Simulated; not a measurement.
# V2F4, r2SCAN: a self-consistent calculation at fixed positions

Program: an electronic-structure code (development build), plane waves with its own PAW datasets. The cell is a known structure type with other elements put in, at an estimated volume. It was generated, and needn't be a real material.

## Input

Lengths are in Å, energies in eV and positions fractional. Keys for the starting density, mixing and convergence are left out.

```yaml
crystal:
  lattice:
    - [4.90976683, 0.0, 0.0]
    - [0.0, 4.90976683, 0.0]
    - [0.0, 0.0, 3.22744346]
  atoms:
    - { symbol: V, position: [0.0, 0.0, 0.0], spin: 3.0 }
    - { symbol: V, position: [0.5, 0.5, 0.5], spin: 3.0 }
    - { symbol: F, position: [0.304, 0.304, 0.0] }
    - { symbol: F, position: [0.696, 0.696, 0.0] }
    - { symbol: F, position: [0.804, 0.196, 0.5] }
    - { symbol: F, position: [0.196, 0.804, 0.5] }
kpoints:
  mp_grid: { grid: [4, 4, 6], shift: [0.5, 0.5, 0.0] }
magnetization:
  spin_polarized: true
scf:
  occupations: { method: fermi_dirac, width: 0.0134 }
hamiltonian:
  pseudopotentials: { kind: paw }
  xc: r2scan
basis:
  ecutwfc: 500
```

## Result

- Free energy: -9079.7323 eV per cell, -1513.2887 eV per atom (its zero depends on the PAW datasets)
- Energy extrapolated to zero smearing: -9079.7323 eV per cell
- Valence electrons: 54
- k-points at the start of the run: 12
- Spin: collinear
- Total spin moment of the cell: about 6.0 μB

Electrons near each atom are the smooth valence density's integral over a sphere (radii in Å: V 1.40, F 0.96). The spheres may overlap, only waves up to 11 Å⁻¹ are summed, and the values aren't ionic charges. The spin moments are the program's own, from other spheres that don't overlap.

| Atom | Electrons | Spin moment, μB |
|---|---|---|
| V 1 | 12.11 | 2.31 |
| V 2 | 12.11 | 2.31 |
| F 3 | 6.77 | 0.03 |
| F 4 | 6.77 | 0.03 |
| F 5 | 6.77 | 0.03 |
| F 6 | 6.77 | 0.03 |

Long-wave Fourier components of the smooth valence density, as its integral over the cell times exp(-iG·r), in electrons:

| h k l | d, Å | Re | Im |
|---|---|---|---|
| 1 1 0 | 3.472 | 20.8 | 0.00 |
| 1 -1 0 | 3.472 | 20.8 | 0.00 |
| 0 1 1 | 2.697 | 8.68 | 0.00 |
| 0 1 -1 | 2.697 | 8.68 | 0.00 |
| 1 0 1 | 2.697 | 8.68 | 0.00 |
| 1 0 -1 | 2.697 | 8.68 | 0.00 |
| 0 2 0 | 2.455 | -0.58 | 0.00 |
| 2 0 0 | 2.455 | -0.58 | 0.00 |
| 1 1 1 | 2.364 | -16.7 | 0.00 |
| 1 1 -1 | 2.364 | -16.7 | 0.00 |
| 1 -1 1 | 2.364 | 16.7 | 0.00 |
| 1 -1 -1 | 2.364 | 16.7 | 0.00 |
| 1 2 0 | 2.196 | 10.4 | 0.00 |
| 1 -2 0 | 2.196 | -10.4 | 0.00 |

This state isn't known to be the ground state.
